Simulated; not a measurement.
# K4OBr2, a composed functional: a self-consistent calculation at fixed positions

Program: an electronic-structure code (development build), plane waves with its own PAW datasets. The cell is disordered. It was generated, and needn't be a real material.

## Input

Lengths are in Å, energies in eV and positions fractional. Keys for the starting density, mixing and convergence are left out.

```yaml
crystal:
  lattice:
    - [6.757517, 1.140648, -0.44755]
    - [0.95794, 6.447539, -0.893268]
    - [0.185625, -0.49056, 5.257415]
  atoms:
    - { symbol: K, position: [0.767201, 0.157173, 0.405856] }
    - { symbol: K, position: [0.502283, 0.720264, 0.390726] }
    - { symbol: K, position: [0.892846, 0.574098, 0.884935] }
    - { symbol: K, position: [0.18094, 0.02966, 0.957919] }
    - { symbol: O, position: [0.462261, 0.428937, 0.935245] }
    - { symbol: Br, position: [0.611618, 0.037887, 0.860566] }
    - { symbol: Br, position: [0.305388, 0.263009, 0.569974] }
kpoints:
  mp_grid: { grid: [3, 3, 4], shift: [0.0, 0.0, 0.5] }
magnetization:
  spin_polarized: false
scf:
  occupations: { method: fermi_dirac }
  lower_state_search: "off"
hamiltonian:
  pseudopotentials: { kind: paw }
  xc: { exchange: r2scan, correlation: pbesol }
basis:
  ecutwfc: 500
```

## Result

- Free energy: -12353.0017 eV per cell, -1764.7145 eV per atom (its zero depends on the PAW datasets)
- Energy extrapolated to zero smearing: -12352.9798 eV per cell
- Valence electrons: 56
- k-points at the start of the run: 18
- Spin: not polarised

Electrons near each atom are the smooth valence density's integral over a sphere (radii in Å: K 1.40, O 0.95, Br 1.40). The spheres may overlap, only waves up to 11 Å⁻¹ are summed, and the values aren't ionic charges.

| Atom | Electrons |
|---|---|
| K 1 | 7.86 |
| K 2 | 7.85 |
| K 3 | 7.84 |
| K 4 | 7.84 |
| O 5 | 5.46 |
| Br 6 | 6.22 |
| Br 7 | 6.15 |

Long-wave Fourier components of the smooth valence density, as its integral over the cell times exp(-iG·r), in electrons:

| h k l | d, Å | Re | Im |
|---|---|---|---|
| 1 0 0 | 6.516 | -10.2 | 2.25 |
| 0 1 0 | 6.095 | 3.15 | -6.61 |
| 1 1 0 | 5.367 | -1.41 | -1.83 |
| 0 0 1 | 5.151 | 4.74 | 6.73 |
| 0 1 -1 | 4.440 | -4.60 | 4.14 |
| 1 0 1 | 4.093 | 7.05 | -0.87 |
| 1 1 -1 | 4.080 | 2.09 | 8.94 |
| 1 0 -1 | 3.991 | 2.45 | -5.50 |
| 1 -1 0 | 3.886 | 3.15 | -0.54 |
| 0 1 1 | 3.569 | 0.46 | -0.48 |
| 1 1 1 | 3.435 | -6.23 | -8.77 |
| 1 -1 1 | 3.361 | 12.8 | -12.4 |
| 2 1 0 | 3.340 | -11.7 | -1.79 |
| 2 0 0 | 3.258 | -0.14 | 2.95 |

This state isn't known to be the ground state.
